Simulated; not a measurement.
# LuHg, r2SCAN: a self-consistent calculation at fixed positions

Program: an electronic-structure code (development build), plane waves with its own PAW datasets. The cell is a known structure type with other elements put in, then strained and with its atoms displaced. It was generated, and needn't be a real material.

## Input

Lengths are in Å, energies in eV and positions fractional. Keys for the starting density, mixing and convergence are left out.

```yaml
crystal:
  lattice:
    - [3.750258, 0.005807, 0.0115]
    - [0.005807, 3.688, -0.008893]
    - [0.0115, -0.008893, 3.688933]
  atoms:
    - { symbol: Lu, position: [0.483384, 0.500539, 0.493354] }
    - { symbol: Hg, position: [0.010469, 0.993512, 0.9777] }
kpoints:
  mp_grid: { grid: [5, 5, 5], shift: [0.0, 0.5, 0.0] }
magnetization:
  spin_polarized: false
scf:
  occupations: { method: fermi_dirac }
  lower_state_search: "off"
hamiltonian:
  pseudopotentials: { kind: paw }
  xc: r2scan
basis:
  ecutwfc: 500
```

## Result

- Free energy: -28572.4928 eV per cell, -14286.2464 eV per atom (its zero depends on the PAW datasets)
- Energy extrapolated to zero smearing: -28572.4712 eV per cell
- Valence electrons: 45
- k-points at the start of the run: 63
- Spin: not polarised

Electrons near each atom are the smooth valence density's integral over a sphere (radii in Å: Lu 1.40, Hg 1.40). The spheres may overlap, only waves up to 11 Å⁻¹ are summed, and the values aren't ionic charges.

| Atom | Electrons |
|---|---|
| Lu 1 | 22.71 |
| Hg 2 | 18.69 |

Long-wave Fourier components of the smooth valence density, as its integral over the cell times exp(-iG·r), in electrons:

| h k l | d, Å | Re | Im |
|---|---|---|---|
| 1 0 0 | 3.750 | -4.38 | -2.98 |
| 0 0 1 | 3.689 | -4.58 | 1.25 |
| 0 1 0 | 3.688 | -4.49 | 0.66 |
| 1 0 1 | 2.638 | 26.6 | 3.12 |
| 1 1 0 | 2.634 | 26.7 | 1.31 |
| 1 -1 0 | 2.625 | 26.6 | 0.52 |
| 1 0 -1 | 2.622 | 26.4 | -1.27 |
| 0 1 -1 | 2.614 | 26.6 | -1.79 |
| 0 1 1 | 2.602 | 26.3 | 2.56 |
| 1 -1 1 | 2.147 | -4.86 | -1.73 |
| 1 1 1 | 2.144 | -4.92 | -0.94 |
| 1 1 -1 | 2.143 | -5.10 | -2.20 |
| 1 -1 -1 | 2.131 | -5.23 | -2.95 |
| 2 0 0 | 1.875 | 18.4 | 1.52 |

This state isn't known to be the ground state.
